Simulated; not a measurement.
# Ca2O10RbTa3, a composed functional: a self-consistent calculation at fixed positions

Program: an electronic-structure code (development build), plane waves with its own PAW datasets. The cell is a known structure type with other elements put in, at an estimated volume, with no exact symmetry. It was generated, and needn't be a real material.

## Input

Lengths are in Å, energies in eV and positions fractional. Keys for the starting density, mixing and convergence are left out.

```yaml
crystal:
  lattice:
    - [4.0593542, 0.0462596, -0.06931953]
    - [0.0462596, 3.9277686, -0.08542929]
    - [-0.2703563, -0.33318636, 16.00280271]
  atoms:
    - { symbol: Ca, position: [0.496524, 0.495191, 0.14646] }
    - { symbol: Ca, position: [0.50521, 0.506408, 0.856658] }
    - { symbol: O, position: [0.980189, 0.987719, 0.402898] }
    - { symbol: O, position: [0.010941, 0.006353, 0.597744] }
    - { symbol: O, position: [0.002217, 0.514742, 0.263539] }
    - { symbol: O, position: [0.486521, 0.995092, 0.265013] }
    - { symbol: O, position: [0.009549, 0.509468, 0.736436] }
    - { symbol: O, position: [0.509874, 0.996147, 0.736412] }
    - { symbol: O, position: [0.996621, 0.506841, 0.996073] }
    - { symbol: O, position: [0.498564, 0.992693, 0.000526] }
    - { symbol: O, position: [0.991096, 0.993056, 0.120032] }
    - { symbol: O, position: [0.000375, 0.017677, 0.878307] }
    - { symbol: Rb, position: [0.496058, 0.507442, 0.504542] }
    - { symbol: Ta, position: [0.985677, 0.990267, 0.999635] }
    - { symbol: Ta, position: [0.991633, 0.997339, 0.281606] }
    - { symbol: Ta, position: [0.003188, 0.009781, 0.718399] }
kpoints:
  mp_grid: { grid: [5, 5, 2], shift: [0.0, 0.5, 0.5] }
magnetization:
  spin_polarized: false
scf:
  occupations: { method: fermi_dirac, width: 0.1445 }
  lower_state_search: "off"
hamiltonian:
  pseudopotentials: { kind: paw }
  xc: { exchange: r2scan, correlation: pbe }
basis:
  ecutwfc: 500
```

## Result

- Free energy: -42455.2166 eV per cell, -2653.4510 eV per atom (its zero depends on the PAW datasets)
- Energy extrapolated to zero smearing: -42455.2163 eV per cell
- Valence electrons: 128
- k-points at the start of the run: 25
- Spin: not polarised

Electrons near each atom are the smooth valence density's integral over a sphere (radii in Å: Ca 1.40, O 0.95, Rb 1.40, Ta 1.40). The spheres may overlap, only waves up to 11 Å⁻¹ are summed, and the values aren't ionic charges.

| Atom | Electrons |
|---|---|
| Ca 1 | 8.21 |
| Ca 2 | 8.21 |
| O 3 | 5.60 |
| O 4 | 5.62 |
| O 5 | 5.83 |
| O 6 | 5.77 |
| O 7 | 5.82 |
| O 8 | 5.77 |
| O 9 | 5.86 |
| O 10 | 5.80 |
| O 11 | 5.75 |
| O 12 | 5.74 |
| Rb 13 | 7.45 |
| Ta 14 | 11.98 |
| Ta 15 | 11.54 |
| Ta 16 | 11.51 |

Long-wave Fourier components of the smooth valence density, as its integral over the cell times exp(-iG·r), in electrons:

| h k l | d, Å | Re | Im |
|---|---|---|---|
| 0 0 1 | 15.985 | 19.4 | 0.37 |
| 0 0 2 | 7.992 | -12.9 | 0.05 |
| 0 0 3 | 5.328 | 12.7 | 1.25 |
| 1 0 0 | 4.057 | 26.9 | 1.11 |
| 0 0 4 | 3.996 | 25.1 | 0.03 |
| 1 0 -1 | 3.964 | 0.83 | 0.81 |
| 0 1 0 | 3.924 | 26.5 | 1.88 |
| 1 0 1 | 3.901 | 1.90 | 1.11 |
| 0 1 -1 | 3.849 | -0.18 | 0.52 |
| 0 1 1 | 3.775 | 2.50 | 0.14 |
| 1 0 -2 | 3.667 | -3.41 | 0.56 |
| 0 1 -2 | 3.583 | -3.87 | 0.45 |
| 1 0 2 | 3.570 | -5.48 | 1.41 |
| 0 1 2 | 3.466 | -4.61 | 0.48 |

This state isn't known to be the ground state.
